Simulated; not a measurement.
# O4Rh2, PBE: a self-consistent calculation at fixed positions

Program: an electronic-structure code (development build), plane waves with its own PAW datasets. The cell is strained, with displaced atoms. It was generated, and needn't be a real material.

## Input

Lengths are in Å, energies in eV and positions fractional. Keys for the starting density, mixing and convergence are left out.

```yaml
crystal:
  lattice:
    - [4.58626, -0.063965, 0.01154]
    - [-0.063965, 4.42008, 0.06747]
    - [0.007944, 0.046443, 3.063317]
  atoms:
    - { symbol: O, position: [0.308366, 0.347719, 0.928477] }
    - { symbol: O, position: [0.208333, 0.818506, 0.506826] }
    - { symbol: O, position: [0.690277, 0.669764, 0.994124] }
    - { symbol: O, position: [0.832724, 0.19556, 0.572411] }
    - { symbol: Rh, position: [0.984048, 0.015626, 0.98207] }
    - { symbol: Rh, position: [0.457837, 0.550602, 0.507768] }
kpoints:
  mp_grid: { grid: [4, 4, 6], shift: [0.0, 0.5, 0.0] }
magnetization:
  spin_polarized: false
scf:
  occupations: { method: fermi_dirac }
  lower_state_search: "off"
hamiltonian:
  pseudopotentials: { kind: paw }
  xc: pbe
basis:
  ecutwfc: 420
```

## Result

- Free energy: -15066.3373 eV per cell, -2511.0562 eV per atom (its zero depends on the PAW datasets)
- Energy extrapolated to zero smearing: -15066.2617 eV per cell
- Valence electrons: 58
- k-points at the start of the run: 48
- Spin: not polarised

Electrons near each atom are the smooth valence density's integral over a sphere (radii in Å: O 0.95, Rh 1.40). The spheres may overlap, only waves up to 11 Å⁻¹ are summed, and the values aren't ionic charges.

| Atom | Electrons |
|---|---|
| O 1 | 5.88 |
| O 2 | 5.90 |
| O 3 | 5.75 |
| O 4 | 5.88 |
| Rh 5 | 17.39 |
| Rh 6 | 18.06 |

Long-wave Fourier components of the smooth valence density, as its integral over the cell times exp(-iG·r), in electrons:

| h k l | d, Å | Re | Im |
|---|---|---|---|
| 1 0 0 | 4.585 | 0.59 | -2.68 |
| 0 1 0 | 4.417 | -0.98 | 2.97 |
| 1 -1 0 | 3.227 | 22.6 | 9.38 |
| 1 1 0 | 3.137 | 25.1 | -1.85 |
| 0 0 1 | 3.062 | 0.04 | 5.98 |
| 0 1 1 | 2.553 | 13.5 | -3.23 |
| 1 0 1 | 2.553 | 12.4 | 5.19 |
| 1 0 -1 | 2.540 | 12.1 | 3.53 |
| 0 1 -1 | 2.481 | 7.89 | -3.53 |
| 2 0 0 | 2.292 | 4.80 | 6.95 |
| 1 -1 -1 | 2.242 | 14.0 | -4.33 |
| 1 1 1 | 2.220 | -11.0 | 3.43 |
| 0 2 0 | 2.209 | 5.97 | -5.32 |
| 1 -1 1 | 2.201 | 10.3 | -1.00 |

This state isn't known to be the ground state.
